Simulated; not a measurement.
# BrZn4, a composed functional: a self-consistent calculation at fixed positions

Program: an electronic-structure code (development build), plane waves with its own PAW datasets. The cell is a known structure type with other elements put in, then strained and with its atoms displaced. It was generated, and needn't be a real material.

## Input

Lengths are in Å, energies in eV and positions fractional. Keys for the starting density, mixing and convergence are left out.

```yaml
crystal:
  lattice:
    - [-2.799597, 2.811253, 2.824205]
    - [2.794483, -2.817938, 2.825776]
    - [2.805987, 2.824329, -2.830889]
  atoms:
    - { symbol: Br, position: [0.01277, 0.988881, 0.004131] }
    - { symbol: Zn, position: [0.545867, 0.537875, 0.49765] }
    - { symbol: Zn, position: [0.489994, 0.939121, 0.973536] }
    - { symbol: Zn, position: [0.010843, 0.983542, 0.531532] }
    - { symbol: Zn, position: [0.002794, 0.580457, 0.997741] }
kpoints:
  mp_grid: { grid: [5, 5, 5], shift: [0.0, 0.5, 0.0] }
magnetization:
  spin_polarized: false
scf:
  occupations: { method: fermi_dirac }
  lower_state_search: "off"
hamiltonian:
  pseudopotentials: { kind: paw }
  xc:
    exchange: { pbe: { weight: 1.0, kappa: 1.167, mu: 0.2525 } }
    correlation: lda
basis:
  ecutwfc: 420
```

## Result

- Free energy: -16320.8407 eV per cell, -3264.1681 eV per atom (its zero depends on the PAW datasets)
- Energy extrapolated to zero smearing: -16320.8120 eV per cell
- Valence electrons: 55
- k-points at the start of the run: 63
- Spin: not polarised

Electrons near each atom are the smooth valence density's integral over a sphere (radii in Å: Br 1.40, Zn 1.40). The spheres may overlap, only waves up to 11 Å⁻¹ are summed, and the values aren't ionic charges.

| Atom | Electrons |
|---|---|
| Br 1 | 6.97 |
| Zn 2 | 11.44 |
| Zn 3 | 11.37 |
| Zn 4 | 11.41 |
| Zn 5 | 11.83 |

Long-wave Fourier components of the smooth valence density, as its integral over the cell times exp(-iG·r), in electrons:

| h k l | d, Å | Re | Im |
|---|---|---|---|
| 0 1 -1 | 3.995 | 5.24 | 1.96 |
| 1 0 0 | 3.985 | 4.45 | 0.98 |
| 1 0 -1 | 3.981 | 3.75 | -3.66 |
| 0 0 1 | 3.977 | 4.10 | 3.37 |
| 0 1 0 | 3.974 | 4.76 | 11.8 |
| 1 -1 0 | 3.968 | 5.46 | -4.20 |
| 1 1 -1 | 2.825 | -27.2 | 4.26 |
| 1 -1 1 | 2.818 | -28.4 | 0.09 |
| 1 -1 -1 | 2.800 | -28.1 | 0.13 |
| 1 1 -2 | 2.306 | 0.96 | 2.31 |
| 0 1 -2 | 2.304 | 1.94 | 9.51 |
| 0 2 -1 | 2.302 | -1.76 | -1.29 |
| 2 0 -1 | 2.301 | 2.75 | 2.69 |
| 1 1 0 | 2.300 | 2.24 | -2.83 |

This state isn't known to be the ground state.
